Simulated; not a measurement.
# Cd2In4S8, a composed functional: a self-consistent calculation at fixed positions

Program: an electronic-structure code (development build), plane waves with its own PAW datasets. The cell matches entry 9012323 of the Crystallography Open Database, at 1.014 times its volume per atom.

## Input

Lengths are in Å, energies in eV and positions fractional. Keys for the starting density, mixing and convergence are left out.

```yaml
crystal:
  lattice:
    - [0.0, 5.423114, 5.423114]
    - [5.423114, 0.0, 5.423114]
    - [5.423114, 5.423114, 0.0]
  atoms:
    - { symbol: Cd, position: [0.0, 0.0, 0.0] }
    - { symbol: Cd, position: [0.25, 0.25, 0.25] }
    - { symbol: In, position: [0.625, 0.625, 0.625] }
    - { symbol: In, position: [0.125, 0.625, 0.625] }
    - { symbol: In, position: [0.625, 0.625, 0.125] }
    - { symbol: In, position: [0.625, 0.125, 0.625] }
    - { symbol: S, position: [0.386, 0.386, 0.386] }
    - { symbol: S, position: [0.408, 0.864, 0.864] }
    - { symbol: S, position: [0.386, 0.386, 0.842] }
    - { symbol: S, position: [0.864, 0.408, 0.864] }
    - { symbol: S, position: [0.842, 0.386, 0.386] }
    - { symbol: S, position: [0.864, 0.864, 0.864] }
    - { symbol: S, position: [0.386, 0.842, 0.386] }
    - { symbol: S, position: [0.864, 0.864, 0.408] }
kpoints:
  mp_grid: { grid: [3, 3, 3], shift: [0.0, 0.0, 0.0] }
magnetization:
  spin_polarized: false
scf:
  occupations: { method: methfessel_paxton, width: 0.0472 }
  lower_state_search: "off"
hamiltonian:
  pseudopotentials: { kind: paw }
  xc:
    exchange: { pbe: { weight: 1.0, kappa: 0.688, mu: 0.1184 } }
    correlation: pbe
basis:
  ecutwfc: 420
```

## Result

- Free energy: -45437.0177 eV per cell, -3245.5013 eV per atom (its zero depends on the PAW datasets)
- Energy extrapolated to zero smearing: -45437.0177 eV per cell
- Valence electrons: 140
- k-points at the start of the run: 4
- Spin: not polarised

Electrons near each atom are the smooth valence density's integral over a sphere (radii in Å: Cd 1.40, In 1.40, S 1.32). The spheres may overlap, only waves up to 11 Å⁻¹ are summed, and the values aren't ionic charges.

| Atom | Electrons |
|---|---|
| Cd 1 | 18.71 |
| Cd 2 | 18.71 |
| In 3 | 11.47 |
| In 4 | 11.47 |
| In 5 | 11.47 |
| In 6 | 11.47 |
| S 7 | 5.34 |
| S 8 | 5.34 |
| S 9 | 5.34 |
| S 10 | 5.34 |
| S 11 | 5.34 |
| S 12 | 5.34 |
| S 13 | 5.34 |
| S 14 | 5.34 |

Long-wave Fourier components of the smooth valence density, as its integral over the cell times exp(-iG·r), in electrons:

| h k l | d, Å | Re | Im |
|---|---|---|---|
| 0 0 1 | 6.262 | -0.72 | 0.72 |
| 0 1 0 | 6.262 | -0.72 | 0.72 |
| 1 0 0 | 6.262 | -0.72 | 0.72 |
| 1 1 1 | 6.262 | -0.72 | -0.72 |
| 0 1 -1 | 3.835 | 31.2 | 0.00 |
| 1 0 -1 | 3.835 | 31.2 | 0.00 |
| 1 1 2 | 3.835 | 31.2 | 0.00 |
| 1 2 1 | 3.835 | 31.2 | 0.00 |
| 1 -1 0 | 3.835 | 31.2 | 0.00 |
| 2 1 1 | 3.835 | 31.2 | 0.00 |
| 0 1 2 | 3.270 | 24.9 | 24.9 |
| 0 2 1 | 3.270 | 24.9 | 24.9 |
| 1 0 2 | 3.270 | 24.9 | 24.9 |
| 1 1 -1 | 3.270 | 24.9 | -24.9 |

This state isn't known to be the ground state.
